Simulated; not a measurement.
# Te8Ti2Zr2, PBE: a self-consistent calculation at fixed positions

Program: an electronic-structure code (development build), plane waves with its own PAW datasets. The cell is disordered. It was generated, and needn't be a real material.

## Input

Lengths are in Å, energies in eV and positions fractional. Keys for the starting density, mixing and convergence are left out.

```yaml
crystal:
  lattice:
    - [6.95924, 0.983003, 0.358657]
    - [0.420053, 7.594852, -0.0937]
    - [-0.585445, -0.545219, 6.937894]
  atoms:
    - { symbol: Te, position: [0.309427, 0.715226, 0.997075] }
    - { symbol: Te, position: [0.757013, 0.951103, 0.51611] }
    - { symbol: Te, position: [0.072913, 0.652106, 0.628606] }
    - { symbol: Te, position: [0.471228, 0.71546, 0.581279] }
    - { symbol: Ti, position: [0.706319, 0.239722, 0.216421] }
    - { symbol: Ti, position: [0.464793, 0.064662, 0.858509] }
    - { symbol: Te, position: [0.624997, 0.421646, 0.831469] }
    - { symbol: Te, position: [0.025583, 0.012663, 0.848893] }
    - { symbol: Te, position: [0.685029, 0.659929, 0.214972] }
    - { symbol: Te, position: [0.980895, 0.289538, 0.569126] }
    - { symbol: Zr, position: [0.327594, 0.049917, 0.317238] }
    - { symbol: Zr, position: [0.060973, 0.409049, 0.022268] }
kpoints:
  mp_grid: { grid: [3, 3, 3], shift: [0.0, 0.5, 0.0] }
magnetization:
  spin_polarized: false
scf:
  occupations: { method: fermi_dirac }
  lower_state_search: "off"
hamiltonian:
  pseudopotentials: { kind: paw }
  xc: pbe
basis:
  ecutwfc: 420
```

## Result

- Free energy: -69201.5517 eV per cell, -5766.7960 eV per atom (its zero depends on the PAW datasets)
- Energy extrapolated to zero smearing: -69201.2936 eV per cell
- Valence electrons: 176
- k-points at the start of the run: 14
- Spin: not polarised

Electrons near each atom are the smooth valence density's integral over a sphere (radii in Å: Te 1.40, Ti 1.40, Zr 1.40). The spheres may overlap, only waves up to 11 Å⁻¹ are summed, and the values aren't ionic charges.

| Atom | Electrons |
|---|---|
| Te 1 | 14.11 |
| Te 2 | 14.11 |
| Te 3 | 14.10 |
| Te 4 | 14.10 |
| Ti 5 | 10.44 |
| Ti 6 | 10.43 |
| Te 7 | 14.08 |
| Te 8 | 14.10 |
| Te 9 | 14.07 |
| Te 10 | 14.08 |
| Zr 11 | 9.73 |
| Zr 12 | 9.74 |

Long-wave Fourier components of the smooth valence density, as its integral over the cell times exp(-iG·r), in electrons:

| h k l | d, Å | Re | Im |
|---|---|---|---|
| 0 1 0 | 7.434 | 1.38 | 10.5 |
| 0 0 1 | 6.950 | -1.75 | 22.0 |
| 1 0 0 | 6.902 | -2.01 | 9.74 |
| 1 1 0 | 5.620 | 12.9 | -22.8 |
| 0 1 -1 | 5.316 | -7.42 | -7.74 |
| 1 0 -1 | 4.961 | -20.4 | -26.5 |
| 0 1 1 | 4.867 | -11.1 | -7.51 |
| 1 0 1 | 4.836 | 3.27 | -0.95 |
| 1 -1 0 | 4.637 | -15.9 | 12.8 |
| 1 1 -1 | 4.569 | 23.2 | -22.3 |
| 1 1 1 | 4.194 | 7.83 | 13.1 |
| 1 -1 1 | 3.927 | -4.78 | -23.6 |
| 1 -1 -1 | 3.792 | 0.24 | -17.9 |
| 0 2 0 | 3.717 | -5.90 | -15.5 |

This state isn't known to be the ground state.
